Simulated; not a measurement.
# SnHfPd, a composed functional: a self-consistent calculation at fixed positions

Program: an electronic-structure code (development build), plane waves with its own PAW datasets. The cell matches entry 1527754 of the Crystallography Open Database, at 1.007 times its volume per atom.

## Input

Lengths are in Å, energies in eV and positions fractional. Keys for the starting density, mixing and convergence are left out.

```yaml
crystal:
  lattice:
    - [0.0, 3.15697269, 3.15697269]
    - [3.15697269, 0.0, 3.15697269]
    - [3.15697269, 3.15697269, 0.0]
  atoms:
    - { symbol: Sn, position: [0.5, 0.5, 0.5] }
    - { symbol: Hf, position: [0.0, 0.0, 0.0] }
    - { symbol: Pd, position: [0.25, 0.25, 0.25] }
kpoints:
  mp_grid: { grid: [5, 5, 5], shift: [0.0, 0.0, 0.0] }
magnetization:
  spin_polarized: false
scf:
  occupations: { method: gaussian, width: 0.1461 }
  lower_state_search: "off"
hamiltonian:
  pseudopotentials: { kind: paw }
  xc:
    exchange: { pbe: { weight: 1.0, kappa: 1.076, mu: 0.1127 } }
    correlation: pbe
basis:
  ecutwfc: 420
```

## Result

- Free energy: -28394.0110 eV per cell, -9464.6703 eV per atom (its zero depends on the PAW datasets)
- Energy extrapolated to zero smearing: -28394.0107 eV per cell
- Valence electrons: 58
- k-points at the start of the run: 10
- Spin: not polarised

Electrons near each atom are the smooth valence density's integral over a sphere (radii in Å: Sn 1.40, Hf 1.40, Pd 1.40). The spheres may overlap, only waves up to 11 Å⁻¹ are summed, and the values aren't ionic charges.

| Atom | Electrons |
|---|---|
| Sn 1 | 12.45 |
| Hf 2 | 23.92 |
| Pd 3 | 17.63 |

Long-wave Fourier components of the smooth valence density, as its integral over the cell times exp(-iG·r), in electrons:

| h k l | d, Å | Re | Im |
|---|---|---|---|
| 0 0 1 | 3.645 | 9.90 | -13.3 |
| 0 1 0 | 3.645 | 9.90 | -13.3 |
| 1 0 0 | 3.645 | 9.90 | -13.3 |
| 1 1 1 | 3.645 | 9.90 | 13.3 |
| 0 1 1 | 3.157 | 14.3 | 0.00 |
| 1 0 1 | 3.157 | 14.3 | 0.00 |
| 1 1 0 | 3.157 | 14.3 | 0.00 |
| 0 1 -1 | 2.232 | 28.1 | 0.00 |
| 1 0 -1 | 2.232 | 28.1 | 0.00 |
| 1 1 2 | 2.232 | 28.1 | 0.00 |
| 1 2 1 | 2.232 | 28.1 | 0.00 |
| 1 -1 0 | 2.232 | 28.1 | 0.00 |
| 2 1 1 | 2.232 | 28.1 | 0.00 |
| 0 1 2 | 1.904 | 6.59 | 6.67 |

This state isn't known to be the ground state.
